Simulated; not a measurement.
# Rh3Sn2Fe2, PBE: a self-consistent calculation at fixed positions

Program: an electronic-structure code (development build), plane waves with its own PAW datasets. The cell is a crystal's, with a point defect. It was generated, and needn't be a real material.

## Input

Lengths are in Å, energies in eV and positions fractional. Keys for the starting density, mixing and convergence are left out.

```yaml
crystal:
  lattice:
    - [-2.950491, 6.024557, 2.90901]
    - [3.043242, -0.025348, 3.052456]
    - [3.011835, 3.039921, 0.006059]
  atoms:
    - { symbol: Rh, position: [0.558142, 0.80791, 0.268203] }
    - { symbol: Rh, position: [0.36617, 0.137542, 0.721804] }
    - { symbol: Rh, position: [0.900599, 0.57213, 0.69942] }
    - { symbol: Sn, position: [0.24378, 0.779192, 0.491769] }
    - { symbol: Sn, position: [0.717904, 0.215385, 0.507341] }
    - { symbol: Fe, position: [0.969985, 0.004835, 0.978483] }
    - { symbol: Fe, position: [0.476745, 0.429929, 0.985618] }
kpoints:
  mp_grid: { grid: [3, 5, 5], shift: [0.5, 0.5, 0.5] }
magnetization:
  spin_polarized: false
scf:
  occupations: { method: fermi_dirac }
  lower_state_search: "off"
hamiltonian:
  pseudopotentials: { kind: paw }
  xc: pbe
basis:
  ecutwfc: 420
```

## Result

- Free energy: -40214.2328 eV per cell, -5744.8904 eV per atom (its zero depends on the PAW datasets)
- Energy extrapolated to zero smearing: -40214.0041 eV per cell
- Valence electrons: 111
- k-points at the start of the run: 38
- Spin: not polarised

Electrons near each atom are the smooth valence density's integral over a sphere (radii in Å: Rh 1.40, Sn 1.40, Fe 1.40). The spheres may overlap, only waves up to 11 Å⁻¹ are summed, and the values aren't ionic charges.

| Atom | Electrons |
|---|---|
| Rh 1 | 16.87 |
| Rh 2 | 16.76 |
| Rh 3 | 16.53 |
| Sn 4 | 13.00 |
| Sn 5 | 12.60 |
| Fe 6 | 15.65 |
| Fe 7 | 15.98 |

Long-wave Fourier components of the smooth valence density, as its integral over the cell times exp(-iG·r), in electrons:

| h k l | d, Å | Re | Im |
|---|---|---|---|
| 1 0 0 | 6.845 | -14.3 | 3.38 |
| 0 1 0 | 3.680 | 6.26 | 1.86 |
| 1 0 1 | 3.670 | 6.49 | 12.9 |
| 0 1 1 | 3.651 | 15.9 | -13.5 |
| 1 -1 0 | 3.533 | 1.64 | -13.3 |
| 1 1 1 | 3.494 | 3.29 | -4.61 |
| 0 0 1 | 3.484 | -1.01 | 13.9 |
| 2 0 0 | 3.422 | 17.2 | 18.9 |
| 2 0 1 | 3.032 | 7.26 | 3.66 |
| 1 1 0 | 3.012 | 7.87 | 0.70 |
| 1 -1 -1 | 3.004 | 9.39 | 5.32 |
| 2 -1 0 | 2.783 | -11.9 | -7.79 |
| 2 1 1 | 2.758 | 10.9 | -10.0 |
| 1 0 -1 | 2.740 | -3.59 | -11.0 |

This state isn't known to be the ground state.
